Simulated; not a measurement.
# CrF6K2Na, a composed functional: a self-consistent calculation at fixed positions

Program: an electronic-structure code (development build), plane waves with its own PAW datasets. The cell is a slab in vacuum. It was generated, and needn't be a real material.

## Input

Lengths are in Å, energies in eV and positions fractional. Keys for the starting density, mixing and convergence are left out.

```yaml
crystal:
  lattice:
    - [5.973575, 0.0, 0.0]
    - [2.939785, 5.110367, 0.0]
    - [0.0, 0.0, 14.392553]
  atoms:
    - { symbol: Cr, position: [0.193552, 0.221862, 0.208465] }
    - { symbol: F, position: [0.349306, 0.357428, 0.13616] }
    - { symbol: F, position: [0.035956, 0.538839, 0.291422] }
    - { symbol: F, position: [0.045328, 0.071638, 0.279838] }
    - { symbol: F, position: [0.367218, 0.907713, 0.133429] }
    - { symbol: F, position: [0.487212, 0.071724, 0.291626] }
    - { symbol: F, position: [0.903673, 0.358207, 0.129063] }
    - { symbol: K, position: [0.513174, 0.560153, 0.293603] }
    - { symbol: K, position: [0.849535, 0.883391, 0.130531] }
    - { symbol: Na, position: [0.55027, 0.5479, 0.041637] }
kpoints:
  mp_grid: { grid: [4, 4, 1], shift: [0.0, 0.5, 0.0] }
magnetization:
  spin_polarized: false
scf:
  occupations: { method: fermi_dirac, width: 0.0402 }
  lower_state_search: "off"
hamiltonian:
  pseudopotentials: { kind: paw }
  xc: { exchange: { rpbe: 0.85, rpw86: 0.15 }, correlation: lda }
basis:
  ecutwfc: 420
```

## Result

- Free energy: -12972.8138 eV per cell, -1297.2814 eV per atom (its zero depends on the PAW datasets)
- Energy extrapolated to zero smearing: -12972.7362 eV per cell
- Valence electrons: 83
- k-points at the start of the run: 8
- Spin: not polarised

Electrons near each atom are the smooth valence density's integral over a sphere (radii in Å: Cr 1.40, F 0.96, K 1.40, Na 1.40). The spheres may overlap, only waves up to 11 Å⁻¹ are summed, and the values aren't ionic charges.

| Atom | Electrons |
|---|---|
| Cr 1 | 14.44 |
| F 2 | 6.76 |
| F 3 | 6.68 |
| F 4 | 6.72 |
| F 5 | 6.74 |
| F 6 | 6.70 |
| F 7 | 6.75 |
| K 8 | 7.79 |
| K 9 | 7.80 |
| Na 10 | 8.25 |

Long-wave Fourier components of the smooth valence density, as its integral over the cell times exp(-iG·r), in electrons:

| h k l | d, Å | Re | Im |
|---|---|---|---|
| 0 0 1 | 14.393 | 24.5 | -66.0 |
| 0 0 2 | 7.196 | -31.4 | -25.2 |
| 1 0 0 | 5.178 | -2.80 | -12.6 |
| 1 1 0 | 5.137 | -8.77 | -12.3 |
| 0 1 0 | 5.110 | -3.85 | -12.7 |
| 1 0 1 | 4.872 | -18.1 | -2.29 |
| 1 0 -1 | 4.872 | 9.41 | 1.92 |
| 1 1 1 | 4.838 | -7.22 | 6.12 |
| 1 1 -1 | 4.838 | 9.95 | -17.4 |
| 0 1 1 | 4.816 | -17.5 | -2.88 |
| 0 1 -1 | 4.816 | 9.10 | -0.89 |
| 0 0 3 | 4.798 | -5.90 | 6.02 |
| 1 0 2 | 4.203 | -12.5 | 13.8 |
| 1 0 -2 | 4.203 | -5.41 | 14.8 |

This state isn't known to be the ground state.
